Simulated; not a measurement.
# HfCo2Sn, PBE: a self-consistent calculation at fixed positions

Program: an electronic-structure code (development build), plane waves with its own PAW datasets. The cell matches entry 1540771 of the Crystallography Open Database, at 1.015 times its volume per atom.

## Input

Lengths are in Å, energies in eV and positions fractional. Keys for the starting density, mixing and convergence are left out.

```yaml
crystal:
  lattice:
    - [0.0, 3.124804, 3.124804]
    - [3.124804, 0.0, 3.124804]
    - [3.124804, 3.124804, 0.0]
  atoms:
    - { symbol: Hf, position: [0.0, 0.0, 0.0] }
    - { symbol: Co, position: [0.25, 0.25, 0.25] }
    - { symbol: Co, position: [0.75, 0.75, 0.75] }
    - { symbol: Sn, position: [0.5, 0.5, 0.5] }
kpoints:
  mp_grid: { grid: [5, 5, 5], shift: [0.0, 0.0, 0.0] }
magnetization:
  spin_polarized: false
scf:
  occupations: { method: fermi_dirac }
  lower_state_search: "off"
hamiltonian:
  pseudopotentials: { kind: paw }
  xc: pbe
basis:
  ecutwfc: 420
```

## Result

- Free energy: -31999.2324 eV per cell, -7999.8081 eV per atom (its zero depends on the PAW datasets)
- Energy extrapolated to zero smearing: -31999.1548 eV per cell
- Valence electrons: 74
- k-points at the start of the run: 10
- Spin: not polarised

Electrons near each atom are the smooth valence density's integral over a sphere (radii in Å: Hf 1.40, Co 1.39, Sn 1.40). The spheres may overlap, only waves up to 11 Å⁻¹ are summed, and the values aren't ionic charges.

| Atom | Electrons |
|---|---|
| Hf 1 | 24.03 |
| Co 2 | 16.84 |
| Co 3 | 16.84 |
| Sn 4 | 12.42 |

Long-wave Fourier components of the smooth valence density, as its integral over the cell times exp(-iG·r), in electrons:

| h k l | d, Å | Re | Im |
|---|---|---|---|
| 1 1 1 | 3.608 | 9.96 | 0.00 |
| 0 0 1 | 3.608 | 9.96 | 0.00 |
| 0 1 0 | 3.608 | 9.96 | 0.00 |
| 1 0 0 | 3.608 | 9.96 | 0.00 |
| 0 1 1 | 3.125 | 0.45 | 0.00 |
| 1 0 1 | 3.125 | 0.45 | 0.00 |
| 1 1 0 | 3.125 | 0.45 | 0.00 |
| 1 2 1 | 2.210 | 40.2 | 0.00 |
| 2 1 1 | 2.210 | 40.2 | 0.00 |
| 0 1 -1 | 2.210 | 40.2 | 0.00 |
| 1 0 -1 | 2.210 | 40.2 | 0.00 |
| 1 1 2 | 2.210 | 40.2 | 0.00 |
| 1 -1 0 | 2.210 | 40.2 | 0.00 |
| 1 2 2 | 1.884 | 6.46 | 0.00 |

This state isn't known to be the ground state.
